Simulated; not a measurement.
# Eu4Ag4, PBE +U: a self-consistent calculation at fixed positions

Program: an electronic-structure code (development build), plane waves with its own PAW datasets. The cell is a known structure type with other elements put in, at an estimated volume. It was generated, and needn't be a real material.

## Input

Lengths are in Å, energies in eV and positions fractional. Keys for the starting density, mixing and convergence are left out.

```yaml
crystal:
  lattice:
    - [7.38853643, 0.0, 0.0]
    - [0.0, 4.29054092, 0.0]
    - [0.0, 0.0, 7.61755061]
  atoms:
    - { symbol: Eu, position: [0.08454, 0.74738, 0.98765] }
    - { symbol: Eu, position: [0.58454, 0.25262, 0.98765] }
    - { symbol: Eu, position: [0.91546, 0.25262, 0.48765] }
    - { symbol: Eu, position: [0.41546, 0.74738, 0.48765] }
    - { symbol: Ag, position: [0.24904, 0.24785, 0.73788] }
    - { symbol: Ag, position: [0.74904, 0.75215, 0.73788] }
    - { symbol: Ag, position: [0.75096, 0.75215, 0.23788] }
    - { symbol: Ag, position: [0.25096, 0.24785, 0.23788] }
kpoints:
  mp_grid: { grid: [3, 4, 3], shift: [0.0, 0.0, 0.0] }
magnetization:
  spin_polarized: true
scf:
  occupations: { method: methfessel_paxton, width: 0.1448 }
hamiltonian:
  pseudopotentials: { kind: paw }
  xc: pbe
  hubbard:
    projectors: all-electron-ortho-atomic
    sites: [{ species: Eu, l: f, u: 5.41, j: 0.97 }]
basis:
  ecutwfc: 420
```

## Result

- Free energy: -65428.3544 eV per cell, -8178.5443 eV per atom (its zero depends on the PAW datasets)
- Energy extrapolated to zero smearing: -65428.3529 eV per cell
- Valence electrons: 144
- k-points at the start of the run: 12
- Spin: collinear
- Total spin moment of the cell: about 29.6 μB

Electrons near each atom are the smooth valence density's integral over a sphere (radii in Å: Eu 1.40, Ag 1.40). The spheres may overlap, only waves up to 11 Å⁻¹ are summed, and the values aren't ionic charges. The spin moments are the program's own, from other spheres that don't overlap.

| Atom | Electrons | Spin moment, μB |
|---|---|---|
| Eu 1 | 14.84 | 6.95 |
| Eu 2 | 14.84 | 6.95 |
| Eu 3 | 14.84 | 6.95 |
| Eu 4 | 14.84 | 6.95 |
| Ag 5 | 18.09 | 0.05 |
| Ag 6 | 18.09 | 0.05 |
| Ag 7 | 18.09 | 0.05 |
| Ag 8 | 18.09 | 0.05 |

Long-wave Fourier components of the smooth valence density, as its integral over the cell times exp(-iG·r), in electrons:

| h k l | d, Å | Re | Im |
|---|---|---|---|
| 0 0 2 | 3.809 | -11.9 | -1.69 |
| 1 1 0 | 3.710 | -34.5 | 0.00 |
| 1 -1 0 | 3.710 | 34.5 | 0.00 |
| 2 0 0 | 3.694 | -35.3 | 0.00 |
| 1 1 1 | 3.336 | -2.52 | 36.6 |
| 1 1 -1 | 3.336 | 2.52 | 36.6 |
| 1 -1 1 | 3.336 | 2.52 | -36.6 |
| 1 -1 -1 | 3.336 | -2.52 | -36.6 |
| 2 0 1 | 3.324 | 3.53 | -37.0 |
| 2 0 -1 | 3.324 | -3.53 | -37.0 |
| 0 1 2 | 2.848 | -1.25 | -0.19 |
| 0 1 -2 | 2.848 | -1.25 | 0.19 |
| 2 1 0 | 2.800 | -0.94 | 0.00 |
| 2 -1 0 | 2.800 | -0.94 | 0.00 |

This state isn't known to be the ground state.
